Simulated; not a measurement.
# MnRh2Sn, ωPBEh: a self-consistent calculation at fixed positions

Program: an electronic-structure code (development build), plane waves with its own PAW datasets. The cell is strained, with displaced atoms. It was generated, and needn't be a real material.

## Input

Lengths are in Å, energies in eV and positions fractional. Keys for the starting density, mixing and convergence are left out.

```yaml
crystal:
  lattice:
    - [0.023314, 3.128299, 3.151215]
    - [3.13695, -0.02983, 3.204359]
    - [3.153798, 3.198291, -0.046678]
  atoms:
    - { symbol: Mn, position: [0.931401, 0.017476, 0.987275], spin: 4.5 }
    - { symbol: Rh, position: [0.294952, 0.261147, 0.250007], spin: 1.0 }
    - { symbol: Rh, position: [0.637492, 0.73143, 0.871411], spin: 1.0 }
    - { symbol: Sn, position: [0.574426, 0.444851, 0.481561], spin: 0.0 }
kpoints:
  mp_grid: { grid: [3, 3, 3], shift: [0, 0, 0] }
magnetization:
  spin_polarized: true
scf:
  occupations: { method: fermi_dirac }
hamiltonian:
  pseudopotentials: { kind: paw }
  xc: wpbeh
basis:
  ecutwfc: 420
```

## Result

The hybrid ran on the mesh above. Its free energy and density were then corrected to a 5×5×5 mesh, by adding the change that a PBE run showed between the two meshes.

- Free energy: -22729.7341 eV per cell, -5682.4335 eV per atom (its zero depends on the PAW datasets)
- Valence electrons: 63
- k-points at the start of the run: 14
- Spin: collinear
- Total spin moment of the cell: about 4.9 μB

Electrons near each atom are the smooth valence density's integral over a sphere (radii in Å: Mn 1.40, Rh 1.40, Sn 1.40). The spheres may overlap, only waves up to 11 Å⁻¹ are summed, and the values aren't ionic charges. The spin moments are the program's own, from other spheres that don't overlap.

| Atom | Electrons | Spin moment, μB |
|---|---|---|
| Mn 1 | 14.45 | 3.97 |
| Rh 2 | 16.55 | 0.34 |
| Rh 3 | 16.59 | 0.31 |
| Sn 4 | 12.63 | -0.01 |

Long-wave Fourier components of the smooth valence density, as its integral over the cell times exp(-iG·r), in electrons:

| h k l | d, Å | Re | Im |
|---|---|---|---|
| 0 0 1 | 3.712 | 10.8 | -3.67 |
| 0 1 0 | 3.685 | 0.17 | -4.54 |
| 1 1 1 | 3.641 | 6.17 | 3.77 |
| 1 0 0 | 3.605 | -9.46 | 6.52 |
| 1 1 0 | 3.200 | 0.39 | -2.05 |
| 1 0 1 | 3.177 | -4.76 | 6.14 |
| 0 1 1 | 3.134 | -1.85 | 11.0 |
| 0 1 -1 | 2.291 | 27.6 | 5.49 |
| 1 1 2 | 2.245 | 26.8 | -3.26 |
| 1 2 1 | 2.241 | 28.7 | 2.58 |
| 1 0 -1 | 2.236 | 21.1 | 5.14 |
| 2 1 1 | 2.220 | 22.6 | 4.16 |
| 1 -1 0 | 2.217 | 25.1 | 2.55 |
| 1 1 -1 | 1.942 | -6.37 | -3.17 |

This state isn't known to be the ground state.
